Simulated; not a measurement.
# NdSi2MgTi2, PBE: a self-consistent calculation at fixed positions

Program: an electronic-structure code (development build), plane waves with its own PAW datasets. The cell is a crystal's, with a point defect. It was generated, and needn't be a real material.

## Input

Lengths are in Å, energies in eV and positions fractional. Keys for the starting density, mixing and convergence are left out.

```yaml
crystal:
  lattice:
    - [5.84385, 0.005092, -0.003445]
    - [-2.917515, 5.030565, 0.000741]
    - [-0.001872, -0.000616, 3.161775]
  atoms:
    - { symbol: Nd, position: [0.01548, 0.024445, 0.033199] }
    - { symbol: Si, position: [0.328487, 0.643444, 0.008743] }
    - { symbol: Si, position: [0.666919, 0.344553, 0.994818] }
    - { symbol: Mg, position: [0.50335, 0.997294, 0.450875] }
    - { symbol: Ti, position: [0.504256, 0.454176, 0.47891] }
    - { symbol: Ti, position: [0.014416, 0.50351, 0.452933] }
kpoints:
  mp_grid: { grid: [4, 4, 6], shift: [0.0, 0.5, 0.0] }
magnetization:
  spin_polarized: false
scf:
  occupations: { method: fermi_dirac }
  lower_state_search: "off"
hamiltonian:
  pseudopotentials: { kind: paw }
  xc: pbe
basis:
  ecutwfc: 420
```

## Result

- Free energy: -15521.1451 eV per cell, -2586.8575 eV per atom (its zero depends on the PAW datasets)
- Energy extrapolated to zero smearing: -15520.8732 eV per cell
- Valence electrons: 56
- k-points at the start of the run: 48
- Spin: not polarised

Electrons near each atom are the smooth valence density's integral over a sphere (radii in Å: Nd 1.40, Si 1.40, Mg 1.40, Ti 1.40). The spheres may overlap, only waves up to 11 Å⁻¹ are summed, and the values aren't ionic charges.

| Atom | Electrons |
|---|---|
| Nd 1 | 11.70 |
| Si 2 | 4.17 |
| Si 3 | 4.53 |
| Mg 4 | 9.78 |
| Ti 5 | 11.83 |
| Ti 6 | 11.64 |

Long-wave Fourier components of the smooth valence density, as its integral over the cell times exp(-iG·r), in electrons:

| h k l | d, Å | Re | Im |
|---|---|---|---|
| 1 0 0 | 5.058 | -0.89 | -1.51 |
| 1 -1 0 | 5.050 | -0.90 | -1.45 |
| 0 1 0 | 5.033 | -3.68 | -4.21 |
| 0 0 1 | 3.162 | -12.5 | -7.03 |
| 2 -1 0 | 2.922 | 1.62 | 2.95 |
| 1 1 0 | 2.912 | 1.06 | 1.24 |
| 1 -2 0 | 2.908 | 2.52 | 5.33 |
| 1 0 -1 | 2.683 | 11.7 | -0.16 |
| 1 -1 -1 | 2.681 | 11.2 | -0.33 |
| 1 0 1 | 2.680 | 11.1 | -0.36 |
| 1 -1 1 | 2.679 | 11.4 | 3.79 |
| 0 1 -1 | 2.678 | 11.0 | 1.12 |
| 0 1 1 | 2.677 | 10.4 | 0.44 |
| 2 0 0 | 2.529 | 23.3 | -2.80 |

This state isn't known to be the ground state.
